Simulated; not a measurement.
# NaBeH3, a composed functional: a self-consistent calculation at fixed positions

Program: an electronic-structure code (development build), plane waves with its own PAW datasets. The cell is strained, with displaced atoms. It was generated, and needn't be a real material.

## Input

Lengths are in Å, energies in eV and positions fractional. Keys for the starting density, mixing and convergence are left out.

```yaml
crystal:
  lattice:
    - [3.256505, -0.005729, 0.008917]
    - [-0.005729, 3.322105, 0.004713]
    - [0.008917, 0.004713, 3.246006]
  atoms:
    - { symbol: Na, position: [0.49728, 0.501867, 0.488942] }
    - { symbol: Be, position: [0.987737, 0.008848, 0.979358] }
    - { symbol: H, position: [0.005962, 0.979677, 0.488157] }
    - { symbol: H, position: [0.497203, 0.999395, 0.010883] }
    - { symbol: H, position: [0.005208, 0.518583, 0.010728] }
kpoints:
  mp_grid: { grid: [6, 5, 6], shift: [0.0, 0.0, 0.5] }
magnetization:
  spin_polarized: false
scf:
  occupations: { method: gaussian, width: 0.1842 }
  lower_state_search: "off"
hamiltonian:
  pseudopotentials: { kind: paw }
  xc:
    exchange: { pbe: { weight: 1.0, kappa: 0.889, mu: 0.1862 } }
    correlation: { pbe: { weight: 1.0, beta: 0.052 } }
basis:
  ecutwfc: 420
```

## Result

- Free energy: -1623.9700 eV per cell, -324.7940 eV per atom (its zero depends on the PAW datasets)
- Energy extrapolated to zero smearing: -1623.9700 eV per cell
- Valence electrons: 14
- k-points at the start of the run: 90
- Spin: not polarised

Electrons near each atom are the smooth valence density's integral over a sphere (radii in Å: Na 1.40, Be 1.31, H 0.66). The spheres may overlap, only waves up to 11 Å⁻¹ are summed, and the values aren't ionic charges.

| Atom | Electrons |
|---|---|
| Na 1 | 8.49 |
| Be 2 | 2.21 |
| H 3 | 0.72 |
| H 4 | 0.72 |
| H 5 | 0.71 |

Long-wave Fourier components of the smooth valence density, as its integral over the cell times exp(-iG·r), in electrons:

| h k l | d, Å | Re | Im |
|---|---|---|---|
| 0 1 0 | 3.322 | -5.44 | 0.24 |
| 1 0 0 | 3.256 | -5.43 | -0.12 |
| 0 0 1 | 3.246 | -5.42 | -0.54 |
| 1 -1 0 | 2.330 | 5.45 | 0.05 |
| 0 1 1 | 2.325 | 5.46 | 0.32 |
| 1 1 0 | 2.321 | 5.45 | 0.18 |
| 0 1 -1 | 2.318 | 5.42 | -0.48 |
| 1 0 1 | 2.305 | 5.39 | 0.52 |
| 1 0 -1 | 2.293 | 5.39 | -0.28 |
| 1 -1 1 | 1.894 | -6.43 | -0.44 |
| 1 1 1 | 1.894 | -6.43 | -0.32 |
| 1 -1 -1 | 1.891 | -6.43 | 0.20 |
| 1 1 -1 | 1.883 | -6.40 | 0.33 |
| 0 2 0 | 1.661 | 5.51 | -0.10 |

This state isn't known to be the ground state.
